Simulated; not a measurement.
# MoGa, BLYP: a self-consistent calculation at fixed positions

Program: an electronic-structure code (development build), plane waves with its own PAW datasets. The cell is a known structure type with other elements put in, then strained and with its atoms displaced. It was generated, and needn't be a real material.

## Input

Lengths are in Å, energies in eV and positions fractional. Keys for the starting density, mixing and convergence are left out.

```yaml
crystal:
  lattice:
    - [3.26807, 0.012145, -0.000181]
    - [-1.623517, 2.832731, -3.6e-05]
    - [-0.00018, -0.000145, 3.247346]
  atoms:
    - { symbol: Mo, position: [0.076474, 0.064854, 0.006573] }
    - { symbol: Ga, position: [0.372225, 0.725138, 0.496131] }
kpoints:
  mp_grid: { grid: [6, 6, 6], shift: [0.5, 0.5, 0.0] }
magnetization:
  spin_polarized: false
scf:
  occupations: { method: fermi_dirac, width: 0.0694 }
  lower_state_search: "off"
hamiltonian:
  pseudopotentials: { kind: paw }
  xc: blyp
basis:
  ecutwfc: 420
```

## Result

- Free energy: -8760.5124 eV per cell, -4380.2562 eV per atom (its zero depends on the PAW datasets)
- Energy extrapolated to zero smearing: -8760.4938 eV per cell
- Valence electrons: 27
- k-points at the start of the run: 108
- Spin: not polarised

Electrons near each atom are the smooth valence density's integral over a sphere (radii in Å: Mo 1.40, Ga 1.40). The spheres may overlap, only waves up to 11 Å⁻¹ are summed, and the values aren't ionic charges.

| Atom | Electrons |
|---|---|
| Mo 1 | 12.92 |
| Ga 2 | 12.83 |

Long-wave Fourier components of the smooth valence density, as its integral over the cell times exp(-iG·r), in electrons:

| h k l | d, Å | Re | Im |
|---|---|---|---|
| 0 0 1 | 3.247 | -1.18 | -0.58 |
| 1 0 0 | 2.841 | 0.36 | -9.77 |
| 0 1 0 | 2.839 | 5.34 | 5.83 |
| 1 -1 0 | 2.823 | 1.92 | 6.49 |
| 1 0 -1 | 2.139 | 9.60 | 3.04 |
| 1 0 1 | 2.138 | 9.15 | 2.93 |
| 0 1 -1 | 2.137 | 5.50 | -8.95 |
| 0 1 1 | 2.137 | 5.69 | -9.26 |
| 1 -1 -1 | 2.131 | 9.07 | -6.04 |
| 1 -1 1 | 2.131 | 9.33 | -6.22 |
| 1 1 0 | 1.643 | 6.64 | -5.63 |
| 2 -1 0 | 1.634 | 8.22 | -2.22 |
| 1 -2 0 | 1.633 | 7.79 | 3.66 |
| 0 0 2 | 1.624 | 8.45 | 0.05 |

This state isn't known to be the ground state.
